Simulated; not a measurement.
# As4Sr4Nb4, a composed functional: a self-consistent calculation at fixed positions

Program: an electronic-structure code (development build), plane waves with its own PAW datasets. The cell is disordered. It was generated, and needn't be a real material.

## Input

Lengths are in Å, energies in eV and positions fractional. Keys for the starting density, mixing and convergence are left out.

```yaml
crystal:
  lattice:
    - [7.469103, -0.780232, 0.410618]
    - [0.183936, 6.269514, 0.274237]
    - [-1.315289, 0.468861, 6.36325]
  atoms:
    - { symbol: As, position: [0.474932, 0.863445, 0.848233] }
    - { symbol: As, position: [0.764292, 0.724305, 0.988012] }
    - { symbol: As, position: [0.760755, 0.524694, 0.325836] }
    - { symbol: As, position: [0.157513, 0.311339, 0.328565] }
    - { symbol: Sr, position: [0.87615, 0.135001, 0.561952] }
    - { symbol: Sr, position: [0.131176, 0.870581, 0.985678] }
    - { symbol: Sr, position: [0.096744, 0.709558, 0.512217] }
    - { symbol: Sr, position: [0.478907, 0.132224, 0.250572] }
    - { symbol: Nb, position: [0.623315, 0.458257, 0.699051] }
    - { symbol: Nb, position: [0.82017, 0.160149, 0.027043] }
    - { symbol: Nb, position: [0.421587, 0.624944, 0.294323] }
    - { symbol: Nb, position: [0.16275, 0.375683, 0.910833] }
kpoints:
  mp_grid: { grid: [3, 3, 3], shift: [0.5, 0.0, 0.0] }
magnetization:
  spin_polarized: false
scf:
  occupations: { method: fermi_dirac, width: 0.0481 }
  lower_state_search: "off"
hamiltonian:
  pseudopotentials: { kind: paw }
  xc: { exchange: b88, correlation: pbe }
basis:
  ecutwfc: 420
```

## Result

- Free energy: -51958.4073 eV per cell, -4329.8673 eV per atom (its zero depends on the PAW datasets)
- Energy extrapolated to zero smearing: -51958.3532 eV per cell
- Valence electrons: 152
- k-points at the start of the run: 14
- Spin: not polarised

Electrons near each atom are the smooth valence density's integral over a sphere (radii in Å: As 1.40, Sr 1.40, Nb 1.40). The spheres may overlap, only waves up to 11 Å⁻¹ are summed, and the values aren't ionic charges.

| Atom | Electrons |
|---|---|
| As 1 | 13.98 |
| As 2 | 14.25 |
| As 3 | 14.29 |
| As 4 | 14.15 |
| Sr 5 | 8.27 |
| Sr 6 | 8.33 |
| Sr 7 | 8.22 |
| Sr 8 | 8.23 |
| Nb 9 | 11.12 |
| Nb 10 | 11.24 |
| Nb 11 | 11.30 |
| Nb 12 | 11.20 |

Long-wave Fourier components of the smooth valence density, as its integral over the cell times exp(-iG·r), in electrons:

| h k l | d, Å | Re | Im |
|---|---|---|---|
| 1 0 0 | 7.419 | -0.95 | 10.8 |
| 0 0 1 | 6.405 | 15.0 | -11.8 |
| 0 1 0 | 6.231 | -17.9 | 2.47 |
| 1 0 -1 | 5.247 | 2.74 | 8.87 |
| 1 -1 0 | 4.910 | 5.37 | 11.4 |
| 0 1 1 | 4.705 | 7.16 | 22.8 |
| 1 1 0 | 4.644 | -5.19 | -20.0 |
| 1 0 1 | 4.528 | -6.67 | 2.00 |
| 1 -1 -1 | 4.277 | 4.57 | 16.2 |
| 0 1 -1 | 4.261 | 26.3 | -1.67 |
| 1 1 -1 | 3.794 | -13.4 | -7.84 |
| 1 1 1 | 3.726 | -12.6 | 6.51 |
| 2 0 0 | 3.709 | -13.3 | -9.31 |
| 1 -1 1 | 3.603 | -0.54 | 1.81 |

This state isn't known to be the ground state.
